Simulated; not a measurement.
# W2Cd2O8, r2SCAN: a self-consistent calculation at fixed positions

Program: an electronic-structure code (development build), plane waves with its own PAW datasets. The cell matches entry 1001799 of the Crystallography Open Database, at 0.985 times its volume per atom.

## Input

Lengths are in Å, energies in eV and positions fractional. Keys for the starting density, mixing and convergence are left out.

```yaml
crystal:
  lattice:
    - [5.00121496, 0.0, 0.0]
    - [-0.12962759, 5.05129676, 0.0]
    - [0.0, 0.0, 5.83806768]
  atoms:
    - { symbol: W, position: [0.0, 0.25, 0.1784] }
    - { symbol: W, position: [0.0, 0.75, 0.8216] }
    - { symbol: Cd, position: [0.5, 0.75, 0.302] }
    - { symbol: Cd, position: [0.5, 0.25, 0.698] }
    - { symbol: O, position: [0.189, 0.454, 0.901] }
    - { symbol: O, position: [0.811, 0.046, 0.901] }
    - { symbol: O, position: [0.811, 0.546, 0.099] }
    - { symbol: O, position: [0.189, 0.954, 0.099] }
    - { symbol: O, position: [0.25, 0.393, 0.36] }
    - { symbol: O, position: [0.75, 0.107, 0.36] }
    - { symbol: O, position: [0.75, 0.607, 0.64] }
    - { symbol: O, position: [0.25, 0.893, 0.64] }
kpoints:
  mp_grid: { grid: [4, 4, 3], shift: [0.0, 0.0, 0.0] }
magnetization:
  spin_polarized: false
scf:
  occupations: { method: tetrahedron }
  lower_state_search: "off"
hamiltonian:
  pseudopotentials: { kind: paw }
  xc: r2scan
basis:
  ecutwfc: 500
```

## Result

- Free energy: -41883.3364 eV per cell, -3490.2780 eV per atom (its zero depends on the PAW datasets)
- Valence electrons: 116
- k-points at the start of the run: 20
- Spin: not polarised

Electrons near each atom are the smooth valence density's integral over a sphere (radii in Å: W 1.40, Cd 1.40, O 0.95). The spheres may overlap, only waves up to 11 Å⁻¹ are summed, and the values aren't ionic charges.

| Atom | Electrons |
|---|---|
| W 1 | 13.91 |
| W 2 | 13.91 |
| Cd 3 | 18.68 |
| Cd 4 | 18.68 |
| O 5 | 5.86 |
| O 6 | 5.86 |
| O 7 | 5.86 |
| O 8 | 5.86 |
| O 9 | 5.82 |
| O 10 | 5.82 |
| O 11 | 5.82 |
| O 12 | 5.82 |

Long-wave Fourier components of the smooth valence density, as its integral over the cell times exp(-iG·r), in electrons:

| h k l | d, Å | Re | Im |
|---|---|---|---|
| 0 0 1 | 5.838 | 2.41 | 0.00 |
| 1 0 0 | 5.000 | -4.65 | 0.00 |
| 0 1 1 | 3.820 | 6.71 | 0.00 |
| 0 1 -1 | 3.820 | -6.71 | 0.00 |
| 1 0 1 | 3.797 | 23.5 | 0.00 |
| 1 0 -1 | 3.797 | 23.5 | 0.00 |
| 1 -1 1 | 3.064 | 39.2 | 0.00 |
| 1 -1 -1 | 3.064 | -39.2 | 0.00 |
| 1 1 1 | 3.007 | -35.7 | 0.00 |
| 1 1 -1 | 3.007 | 35.7 | 0.00 |
| 0 0 2 | 2.919 | -27.3 | 0.00 |
| 0 1 2 | 2.527 | -9.56 | 0.00 |
| 0 1 -2 | 2.527 | 9.56 | 0.00 |
| 0 2 0 | 2.526 | -18.4 | 0.00 |

This state isn't known to be the ground state.
